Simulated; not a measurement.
# F6KAgRb2, a composed functional: a self-consistent calculation at fixed positions

Program: an electronic-structure code (development build), plane waves with its own PAW datasets. The cell is a known structure type with other elements put in, at an estimated volume. It was generated, and needn't be a real material.

## Input

Lengths are in Å, energies in eV and positions fractional. Keys for the starting density, mixing and convergence are left out.

```yaml
crystal:
  lattice:
    - [0.0, 4.509045, 4.509045]
    - [4.509045, 0.0, 4.509045]
    - [4.509045, 4.509045, 0.0]
  atoms:
    - { symbol: F, position: [0.77, 0.23, 0.23] }
    - { symbol: F, position: [0.23, 0.77, 0.23] }
    - { symbol: F, position: [0.23, 0.77, 0.77] }
    - { symbol: F, position: [0.77, 0.23, 0.77] }
    - { symbol: F, position: [0.23, 0.23, 0.77] }
    - { symbol: F, position: [0.77, 0.77, 0.23] }
    - { symbol: K, position: [0.5, 0.5, 0.5] }
    - { symbol: Ag, position: [0.0, 0.0, 0.0] }
    - { symbol: Rb, position: [0.25, 0.25, 0.25] }
    - { symbol: Rb, position: [0.75, 0.75, 0.75] }
kpoints:
  mp_grid: { grid: [4, 4, 4], shift: [0.0, 0.0, 0.0] }
magnetization:
  spin_polarized: false
scf:
  occupations: { method: gaussian, width: 0.0725 }
  lower_state_search: "off"
hamiltonian:
  pseudopotentials: { kind: paw }
  xc: { exchange: pbe, correlation: pbe }
basis:
  ecutwfc: 420
```

## Result

- Free energy: -20517.2694 eV per cell, -2051.7269 eV per atom (its zero depends on the PAW datasets)
- Energy extrapolated to zero smearing: -20517.2438 eV per cell
- Valence electrons: 88
- k-points at the start of the run: 8
- Spin: not polarised

Electrons near each atom are the smooth valence density's integral over a sphere (radii in Å: F 0.96, K 1.40, Ag 1.40, Rb 1.40). The spheres may overlap, only waves up to 11 Å⁻¹ are summed, and the values aren't ionic charges.

| Atom | Electrons |
|---|---|
| F 1 | 6.66 |
| F 2 | 6.66 |
| F 3 | 6.66 |
| F 4 | 6.66 |
| F 5 | 6.66 |
| F 6 | 6.66 |
| K 7 | 7.98 |
| Ag 8 | 18.21 |
| Rb 9 | 7.44 |
| Rb 10 | 7.44 |

Long-wave Fourier components of the smooth valence density, as its integral over the cell times exp(-iG·r), in electrons:

| h k l | d, Å | Re | Im |
|---|---|---|---|
| 0 0 1 | 5.207 | 13.9 | 0.00 |
| 0 1 0 | 5.207 | 13.9 | 0.00 |
| 1 0 0 | 5.207 | 13.9 | 0.00 |
| 1 1 1 | 5.207 | 13.9 | 0.00 |
| 0 1 1 | 4.509 | 23.0 | 0.00 |
| 1 0 1 | 4.509 | 23.0 | 0.00 |
| 1 1 0 | 4.509 | 23.0 | 0.00 |
| 1 2 1 | 3.188 | 16.6 | 0.00 |
| 2 1 1 | 3.188 | 16.6 | 0.00 |
| 0 1 -1 | 3.188 | 16.6 | 0.00 |
| 1 0 -1 | 3.188 | 16.6 | 0.00 |
| 1 1 2 | 3.188 | 16.6 | 0.00 |
| 1 -1 0 | 3.188 | 16.6 | 0.00 |
| 0 1 2 | 2.719 | 5.71 | 0.00 |

This state isn't known to be the ground state.
